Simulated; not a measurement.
# Sn2Pb4, HSE06: a self-consistent calculation at fixed positions

Program: an electronic-structure code (development build), plane waves with its own PAW datasets. The cell is a known structure type with other elements put in, at an estimated volume. It was generated, and needn't be a real material.

## Input

Lengths are in Å, energies in eV and positions fractional. Keys for the starting density, mixing and convergence are left out.

```yaml
crystal:
  lattice:
    - [6.486344, 0.0, 0.0]
    - [0.0, 7.397069, 0.0]
    - [0.0, 0.0, 3.520543]
  atoms:
    - { symbol: Sn, position: [0.0, 0.0, 0.0] }
    - { symbol: Sn, position: [0.5, 0.5, 0.5] }
    - { symbol: Pb, position: [0.1764, 0.3638, 0.0] }
    - { symbol: Pb, position: [0.8236, 0.6362, 0.0] }
    - { symbol: Pb, position: [0.6764, 0.1362, 0.5] }
    - { symbol: Pb, position: [0.3236, 0.8638, 0.5] }
kpoints:
  mp_grid: { grid: [2, 2, 3], shift: [0, 0, 0] }
magnetization:
  spin_polarized: false
scf:
  occupations: { method: cold, width: 0.0136 }
hamiltonian:
  pseudopotentials: { kind: paw }
  xc: hse06
basis:
  ecutwfc: 420
```

## Result

The hybrid ran on the mesh above. Its free energy and density were then corrected to a 3×3×5 mesh, by adding the change that a PBE run showed between the two meshes.

- Free energy: -59694.8329 eV per cell, -9949.1388 eV per atom (its zero depends on the PAW datasets)
- Valence electrons: 84
- k-points at the start of the run: 8
- Spin: not polarised

Electrons near each atom are the smooth valence density's integral over a sphere (radii in Å: Sn 1.40, Pb 1.40). The spheres may overlap, only waves up to 11 Å⁻¹ are summed, and the values aren't ionic charges.

| Atom | Electrons |
|---|---|
| Sn 1 | 12.36 |
| Sn 2 | 12.36 |
| Pb 3 | 12.08 |
| Pb 4 | 12.08 |
| Pb 5 | 12.08 |
| Pb 6 | 12.08 |

Long-wave Fourier components of the smooth valence density, as its integral over the cell times exp(-iG·r), in electrons:

| h k l | d, Å | Re | Im |
|---|---|---|---|
| 1 1 0 | 4.877 | 9.59 | 0.00 |
| 1 -1 0 | 4.877 | 9.59 | 0.00 |
| 0 2 0 | 3.699 | 14.1 | 0.00 |
| 2 0 0 | 3.243 | -2.02 | 0.00 |
| 1 2 0 | 3.213 | 28.3 | 0.00 |
| 1 -2 0 | 3.213 | -28.3 | 0.00 |
| 0 1 1 | 3.179 | -3.68 | 0.00 |
| 0 1 -1 | 3.179 | -3.68 | 0.00 |
| 1 0 1 | 3.094 | 30.5 | 0.00 |
| 1 0 -1 | 3.094 | 30.5 | 0.00 |
| 2 1 0 | 2.970 | -17.9 | 0.00 |
| 2 -1 0 | 2.970 | 17.9 | 0.00 |
| 1 1 1 | 2.854 | -19.1 | 0.00 |
| 1 1 -1 | 2.854 | -19.1 | 0.00 |

This state isn't known to be the ground state.
